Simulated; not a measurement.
# Te4Ti4, r2SCAN: a self-consistent calculation at fixed positions

Program: an electronic-structure code (development build), plane waves with its own PAW datasets. The cell is a crystal's, with a point defect. It was generated, and needn't be a real material.

## Input

Lengths are in Å, energies in eV and positions fractional. Keys for the starting density, mixing and convergence are left out.

```yaml
crystal:
  lattice:
    - [5.931574, 3.475286, -0.135597]
    - [-1.848065, 3.251632, -0.009992]
    - [1.937083, 3.283798, 6.276991]
  atoms:
    - { symbol: Te, position: [0.006441, 0.967711, 0.994291] }
    - { symbol: Ti, position: [0.501685, 0.485561, 0.985182] }
    - { symbol: Ti, position: [0.257946, 0.264722, 0.493296] }
    - { symbol: Ti, position: [0.735884, 0.778365, 0.486959] }
    - { symbol: Te, position: [0.056654, 0.388804, 0.273777] }
    - { symbol: Te, position: [0.522481, 0.86172, 0.247761] }
    - { symbol: Te, position: [0.475313, 0.123843, 0.745947] }
    - { symbol: Ti, position: [0.969836, 0.599052, 0.746592] }
kpoints:
  mp_grid: { grid: [3, 5, 3], shift: [0.5, 0.5, 0.5] }
magnetization:
  spin_polarized: false
scf:
  occupations: { method: fermi_dirac }
  lower_state_search: "off"
hamiltonian:
  pseudopotentials: { kind: paw }
  xc: r2scan
basis:
  ecutwfc: 500
```

## Result

- Free energy: -37995.5434 eV per cell, -4749.4429 eV per atom (its zero depends on the PAW datasets)
- Energy extrapolated to zero smearing: -37995.3970 eV per cell
- Valence electrons: 112
- k-points at the start of the run: 23
- Spin: not polarised

Electrons near each atom are the smooth valence density's integral over a sphere (radii in Å: Te 1.40, Ti 1.40). The spheres may overlap, only waves up to 11 Å⁻¹ are summed, and the values aren't ionic charges.

| Atom | Electrons |
|---|---|
| Te 1 | 14.39 |
| Ti 2 | 11.11 |
| Ti 3 | 11.18 |
| Ti 4 | 11.00 |
| Te 5 | 14.45 |
| Te 6 | 14.46 |
| Te 7 | 14.48 |
| Ti 8 | 10.94 |

Long-wave Fourier components of the smooth valence density, as its integral over the cell times exp(-iG·r), in electrons:

| h k l | d, Å | Re | Im |
|---|---|---|---|
| 0 0 1 | 6.346 | 0.90 | -3.00 |
| 1 0 0 | 6.146 | -2.16 | -3.51 |
| 1 0 1 | 5.942 | 0.53 | -2.40 |
| 1 0 -1 | 3.669 | 3.98 | 2.54 |
| 0 1 0 | 3.592 | 2.59 | -0.16 |
| 0 1 1 | 3.583 | 7.25 | 4.46 |
| 1 0 2 | 3.539 | 5.53 | 4.22 |
| 2 0 1 | 3.435 | 17.2 | 2.15 |
| 1 1 1 | 3.303 | 15.7 | 4.42 |
| 1 -1 0 | 3.267 | 11.2 | 2.79 |
| 0 0 2 | 3.173 | -4.37 | 5.87 |
| 2 0 0 | 3.073 | 34.8 | -4.86 |
| 2 0 2 | 2.971 | -27.0 | 2.90 |
| 1 1 0 | 2.958 | -27.8 | 2.84 |

This state isn't known to be the ground state.
